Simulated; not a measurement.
# Tl2Au2P2S6, r2SCAN: a self-consistent calculation at fixed positions

Program: an electronic-structure code (development build), plane waves with its own PAW datasets. The cell is a known structure type with other elements put in, then strained and with its atoms displaced. It was generated, and needn't be a real material.

## Input

Lengths are in Å, energies in eV and positions fractional. Keys for the starting density, mixing and convergence are left out.

```yaml
crystal:
  lattice:
    - [5.745248, 3.395908, 0.011271]
    - [5.836547, -3.551819, 0.019317]
    - [-1.804831, -3.441119, -6.827196]
  atoms:
    - { symbol: Tl, position: [0.053479, 0.288284, 0.77297] }
    - { symbol: Tl, position: [0.942609, 0.713908, 0.23672] }
    - { symbol: Au, position: [0.239258, 0.762699, 0.99819] }
    - { symbol: Au, position: [0.759023, 0.242586, 0.99301] }
    - { symbol: P, position: [0.375783, 0.02907, 0.348661] }
    - { symbol: P, position: [0.615175, 0.973197, 0.646972] }
    - { symbol: S, position: [0.422332, 0.239549, 0.184376] }
    - { symbol: S, position: [0.580101, 0.767004, 0.81703] }
    - { symbol: S, position: [0.989379, 0.809587, 0.670707] }
    - { symbol: S, position: [0.523434, 0.67762, 0.322784] }
    - { symbol: S, position: [0.002995, 0.189428, 0.32627] }
    - { symbol: S, position: [0.48008, 0.32661, 0.677456] }
kpoints:
  mp_grid: { grid: [4, 3, 3], shift: [0.0, 0.5, 0.0] }
magnetization:
  spin_polarized: false
scf:
  occupations: { method: fermi_dirac, width: 0.0112 }
  lower_state_search: "off"
hamiltonian:
  pseudopotentials: { kind: paw }
  xc: r2scan
basis:
  ecutwfc: 500
```

## Result

- Free energy: -56201.1714 eV per cell, -4683.4309 eV per atom (its zero depends on the PAW datasets)
- Energy extrapolated to zero smearing: -56201.1714 eV per cell
- Valence electrons: 110
- k-points at the start of the run: 19
- Spin: not polarised

Electrons near each atom are the smooth valence density's integral over a sphere (radii in Å: Tl 1.40, Au 1.40, P 1.39, S 1.32). The spheres may overlap, only waves up to 11 Å⁻¹ are summed, and the values aren't ionic charges.

| Atom | Electrons |
|---|---|
| Tl 1 | 11.16 |
| Tl 2 | 11.15 |
| Au 3 | 17.97 |
| Au 4 | 18.01 |
| P 5 | 5.21 |
| P 6 | 5.24 |
| S 7 | 5.32 |
| S 8 | 5.36 |
| S 9 | 5.46 |
| S 10 | 5.42 |
| S 11 | 5.45 |
| S 12 | 5.46 |

Long-wave Fourier components of the smooth valence density, as its integral over the cell times exp(-iG·r), in electrons:

| h k l | d, Å | Re | Im |
|---|---|---|---|
| 0 0 1 | 6.826 | 26.9 | 0.76 |
| 0 1 0 | 5.778 | 4.41 | 0.00 |
| 1 0 -1 | 5.649 | 4.42 | -0.26 |
| 1 1 0 | 5.584 | 16.0 | -0.38 |
| 0 1 1 | 5.201 | 8.89 | -0.76 |
| 1 0 0 | 5.118 | 8.28 | 0.47 |
| 1 1 -1 | 5.020 | 23.0 | -1.65 |
| 0 1 -1 | 3.897 | -10.8 | -0.50 |
| 1 1 1 | 3.853 | 31.1 | -0.06 |
| 1 0 -2 | 3.851 | -8.84 | -1.43 |
| 1 -1 -1 | 3.473 | -12.3 | 1.04 |
| 0 0 2 | 3.413 | -2.11 | 2.31 |
| 1 2 0 | 3.412 | -8.11 | -0.64 |
| 0 1 2 | 3.392 | 4.71 | -0.11 |

This state isn't known to be the ground state.
